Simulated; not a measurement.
# Os4Th2, PBE: a self-consistent calculation at fixed positions

Program: an electronic-structure code (development build), plane waves with its own PAW datasets. The cell matches entry 1523003 of the Crystallography Open Database, at 0.983 times its volume per atom.

## Input

Lengths are in Å, energies in eV and positions fractional. Keys for the starting density, mixing and convergence are left out.

```yaml
crystal:
  lattice:
    - [0.0, 3.835928, 3.835928]
    - [3.835928, 0.0, 3.835928]
    - [3.835928, 3.835928, 0.0]
  atoms:
    - { symbol: Os, position: [0.625, 0.625, 0.625] }
    - { symbol: Os, position: [0.125, 0.625, 0.625] }
    - { symbol: Os, position: [0.625, 0.625, 0.125] }
    - { symbol: Os, position: [0.625, 0.125, 0.625] }
    - { symbol: Th, position: [0.0, 0.0, 0.0] }
    - { symbol: Th, position: [0.25, 0.25, 0.25] }
kpoints:
  mp_grid: { grid: [4, 4, 4], shift: [0.0, 0.0, 0.0] }
magnetization:
  spin_polarized: false
scf:
  occupations: { method: fermi_dirac }
  lower_state_search: "off"
hamiltonian:
  pseudopotentials: { kind: paw }
  xc: pbe
basis:
  ecutwfc: 420
```

## Result

- Free energy: -72006.9957 eV per cell, -12001.1659 eV per atom (its zero depends on the PAW datasets)
- Energy extrapolated to zero smearing: -72006.9104 eV per cell
- Valence electrons: 88
- k-points at the start of the run: 8
- Spin: not polarised

Electrons near each atom are the smooth valence density's integral over a sphere (radii in Å: Os 1.40, Th 1.40). The spheres may overlap, only waves up to 11 Å⁻¹ are summed, and the values aren't ionic charges.

| Atom | Electrons |
|---|---|
| Os 1 | 15.00 |
| Os 2 | 15.00 |
| Os 3 | 15.00 |
| Os 4 | 15.00 |
| Th 5 | 8.74 |
| Th 6 | 8.74 |

Long-wave Fourier components of the smooth valence density, as its integral over the cell times exp(-iG·r), in electrons:

| h k l | d, Å | Re | Im |
|---|---|---|---|
| 0 1 0 | 4.429 | -10.3 | 10.3 |
| 1 0 0 | 4.429 | -10.3 | 10.3 |
| 0 0 1 | 4.429 | -10.3 | 10.3 |
| 1 1 1 | 4.429 | -10.3 | -10.3 |
| 1 -1 0 | 2.712 | 5.92 | 0.00 |
| 0 1 -1 | 2.712 | 5.92 | 0.00 |
| 1 0 -1 | 2.712 | 5.92 | 0.00 |
| 1 2 1 | 2.712 | 5.92 | 0.00 |
| 2 1 1 | 2.712 | 5.92 | 0.00 |
| 1 1 2 | 2.712 | 5.92 | 0.00 |
| 1 2 0 | 2.313 | 11.1 | 11.1 |
| 1 -1 1 | 2.313 | 11.1 | -11.1 |
| 1 -1 -1 | 2.313 | 11.1 | 11.1 |
| 2 1 0 | 2.313 | 11.1 | 11.1 |

This state isn't known to be the ground state.
